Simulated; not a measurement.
# I4S4, Hartree-Fock: a self-consistent calculation at fixed positions

Program: an electronic-structure code (development build), plane waves with its own PAW datasets. The cell is a known structure type with other elements put in, then strained and with its atoms displaced. It was generated, and needn't be a real material.

## Input

Lengths are in Å, energies in eV and positions fractional. Keys for the starting density, mixing and convergence are left out.

```yaml
crystal:
  lattice:
    - [-14.516431, -0.168729, 0.232522]
    - [-0.087654, -3.714977, 2.85726]
    - [-0.002752, 3.702805, 2.841507]
  atoms:
    - { symbol: I, position: [0.839572, 0.947931, 0.050717] }
    - { symbol: I, position: [0.16194, 0.051443, 0.946777] }
    - { symbol: I, position: [0.660696, 0.444445, 0.558756] }
    - { symbol: I, position: [0.33851, 0.551629, 0.440616] }
    - { symbol: S, position: [0.951258, 0.19706, 0.412584] }
    - { symbol: S, position: [0.043718, 0.412358, 0.197164] }
    - { symbol: S, position: [0.54646, 0.693899, 0.910295] }
    - { symbol: S, position: [0.452622, 0.912135, 0.697773] }
kpoints:
  mp_grid: { grid: [1, 2, 2], shift: [0, 0, 0] }
magnetization:
  spin_polarized: false
scf:
  occupations: { method: fermi_dirac }
hamiltonian:
  pseudopotentials: { kind: paw }
  xc: hf
basis:
  ecutwfc: 420
```

## Result

The hybrid ran on the mesh above. Its free energy and density were then corrected to a 2×4×4 mesh, by adding the change that a PBE run showed between the two meshes.

- Free energy: -33351.5254 eV per cell, -4168.9407 eV per atom (its zero depends on the PAW datasets)
- Valence electrons: 92
- k-points at the start of the run: 4
- Spin: not polarised

Electrons near each atom are the smooth valence density's integral over a sphere (radii in Å: I 1.40, S 1.32). The spheres may overlap, only waves up to 11 Å⁻¹ are summed, and the values aren't ionic charges.

| Atom | Electrons |
|---|---|
| I 1 | 15.02 |
| I 2 | 15.02 |
| I 3 | 15.05 |
| I 4 | 14.99 |
| S 5 | 5.26 |
| S 6 | 5.27 |
| S 7 | 5.35 |
| S 8 | 5.27 |

Long-wave Fourier components of the smooth valence density, as its integral over the cell times exp(-iG·r), in electrons:

| h k l | d, Å | Re | Im |
|---|---|---|---|
| 2 0 0 | 7.254 | -9.63 | 0.38 |
| 3 0 0 | 4.836 | 0.07 | 0.79 |
| 0 1 0 | 4.526 | 0.02 | -0.27 |
| 0 0 1 | 4.510 | 0.38 | 0.19 |
| 1 1 0 | 4.370 | 22.2 | -10.7 |
| 1 0 1 | 4.320 | 20.7 | -10.8 |
| 1 0 -1 | 4.293 | 22.3 | 10.7 |
| 1 -1 0 | 4.273 | 21.3 | 10.4 |
| 2 1 0 | 3.909 | -12.6 | 4.55 |
| 2 0 1 | 3.849 | 13.1 | -4.20 |
| 2 0 -1 | 3.811 | -13.3 | -3.94 |
| 2 -1 0 | 3.774 | 11.9 | 4.09 |
| 0 1 -1 | 3.708 | 39.1 | 0.10 |
| 4 0 0 | 3.627 | -23.5 | 0.32 |

This state isn't known to be the ground state.
